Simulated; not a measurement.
# Cl6Ir2, HSE06: a self-consistent calculation at fixed positions

Program: an electronic-structure code (development build), plane waves with its own PAW datasets. The cell is a known structure type with other elements put in, at an estimated volume. It was generated, and needn't be a real material.

## Input

Lengths are in Å, energies in eV and positions fractional. Keys for the starting density, mixing and convergence are left out.

```yaml
crystal:
  lattice:
    - [2.82725069, -2.02262324, -5.11336952]
    - [0.0, 3.47624506, -5.11336952]
    - [3.93389754, 2.02262324, 5.11336952]
  atoms:
    - { symbol: Cl, position: [0.917, 0.583, 0.75] }
    - { symbol: Cl, position: [0.25, 0.917, 0.75] }
    - { symbol: Cl, position: [0.583, 0.25, 0.75] }
    - { symbol: Cl, position: [0.083, 0.417, 0.25] }
    - { symbol: Cl, position: [0.75, 0.083, 0.25] }
    - { symbol: Cl, position: [0.417, 0.75, 0.25] }
    - { symbol: Ir, position: [0.0, 0.0, 0.0] }
    - { symbol: Ir, position: [0.5, 0.5, 0.5] }
kpoints:
  mp_grid: { grid: [2, 2, 2], shift: [0, 0, 0] }
magnetization:
  spin_polarized: false
scf:
  occupations: { method: gaussian, width: 0.0117 }
hamiltonian:
  pseudopotentials: { kind: paw }
  xc: hse06
basis:
  ecutwfc: 420
```

## Result

The hybrid ran on the mesh above. Its free energy and density were then corrected to a 4×4×3 mesh, by adding the change that a PBE run showed between the two meshes.

- Free energy: -30357.1087 eV per cell, -3794.6386 eV per atom (its zero depends on the PAW datasets)
- Valence electrons: 76
- k-points at the start of the run: 4
- Spin: not polarised

Electrons near each atom are the smooth valence density's integral over a sphere (radii in Å: Cl 1.28, Ir 1.40). The spheres may overlap, only waves up to 11 Å⁻¹ are summed, and the values aren't ionic charges.

| Atom | Electrons |
|---|---|
| Cl 1 | 6.16 |
| Cl 2 | 6.16 |
| Cl 3 | 6.16 |
| Cl 4 | 6.16 |
| Cl 5 | 6.16 |
| Cl 6 | 6.16 |
| Ir 7 | 15.52 |
| Ir 8 | 15.52 |

Long-wave Fourier components of the smooth valence density, as its integral over the cell times exp(-iG·r), in electrons:

| h k l | d, Å | Re | Im |
|---|---|---|---|
| 1 0 -1 | 4.548 | 25.9 | 0.00 |
| 1 1 0 | 4.548 | 25.9 | 0.00 |
| 0 1 -1 | 4.548 | 25.9 | 0.00 |
| 1 0 1 | 3.356 | 21.5 | 0.00 |
| 1 1 -2 | 3.356 | 21.5 | 0.00 |
| 0 1 1 | 3.356 | 21.5 | 0.00 |
| 2 1 -1 | 3.092 | 9.44 | 0.00 |
| 1 2 -1 | 3.092 | 9.44 | 0.00 |
| 1 -1 0 | 3.092 | 9.44 | 0.00 |
| 0 0 2 | 2.871 | -0.41 | 0.00 |
| 2 1 0 | 2.722 | -15.4 | 0.00 |
| 2 1 -2 | 2.722 | 15.4 | 0.00 |
| 1 -1 -1 | 2.722 | -15.4 | 0.00 |
| 1 2 0 | 2.722 | 15.4 | 0.00 |

This state isn't known to be the ground state.
